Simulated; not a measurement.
# TaF3, a composed functional: a self-consistent calculation at fixed positions

Program: an electronic-structure code (development build), plane waves with its own PAW datasets. The cell is strained, with displaced atoms. It was generated, and needn't be a real material.

## Input

Lengths are in Å, energies in eV and positions fractional. Keys for the starting density, mixing and convergence are left out.

```yaml
crystal:
  lattice:
    - [3.891445, -0.032715, 0.006378]
    - [-0.032715, 3.870496, 0.001108]
    - [0.006378, 0.001108, 3.988028]
  atoms:
    - { symbol: Ta, position: [0.988993, 0.010286, 0.000291] }
    - { symbol: F, position: [0.500119, 0.005025, 0.011241] }
    - { symbol: F, position: [0.998005, 0.509703, 0.957932] }
    - { symbol: F, position: [0.017178, 0.008152, 0.501546] }
kpoints:
  mp_grid: { grid: [5, 5, 5], shift: [0.5, 0.0, 0.5] }
magnetization:
  spin_polarized: false
scf:
  occupations: { method: fermi_dirac }
  lower_state_search: "off"
hamiltonian:
  pseudopotentials: { kind: paw }
  xc: { exchange: { b88: 0.65, rpbe: 0.35 }, correlation: lyp }
basis:
  ecutwfc: 420
```

## Result

- Free energy: -12381.9186 eV per cell, -3095.4796 eV per atom (its zero depends on the PAW datasets)
- Energy extrapolated to zero smearing: -12381.8696 eV per cell
- Valence electrons: 34
- k-points at the start of the run: 63
- Spin: not polarised

Electrons near each atom are the smooth valence density's integral over a sphere (radii in Å: Ta 1.40, F 0.96). The spheres may overlap, only waves up to 11 Å⁻¹ are summed, and the values aren't ionic charges.

| Atom | Electrons |
|---|---|
| Ta 1 | 12.13 |
| F 2 | 6.85 |
| F 3 | 6.85 |
| F 4 | 6.81 |

Long-wave Fourier components of the smooth valence density, as its integral over the cell times exp(-iG·r), in electrons:

| h k l | d, Å | Re | Im |
|---|---|---|---|
| 0 0 1 | 3.988 | 14.3 | 1.21 |
| 1 0 0 | 3.891 | 14.3 | 0.00 |
| 0 1 0 | 3.870 | 14.3 | -0.67 |
| 1 0 1 | 2.790 | 0.65 | 2.84 |
| 1 0 -1 | 2.780 | 0.67 | -0.72 |
| 0 1 1 | 2.778 | 0.88 | -1.68 |
| 0 1 -1 | 2.776 | 1.06 | 1.72 |
| 1 -1 0 | 2.767 | 0.75 | -0.03 |
| 1 1 0 | 2.721 | 0.65 | -0.37 |
| 1 -1 1 | 2.276 | -8.79 | -0.42 |
| 1 -1 -1 | 2.272 | -8.94 | 1.23 |
| 1 1 1 | 2.251 | -8.78 | 0.27 |
| 1 1 -1 | 2.245 | -8.69 | 1.90 |
| 0 0 2 | 1.994 | 14.9 | 1.35 |

This state isn't known to be the ground state.
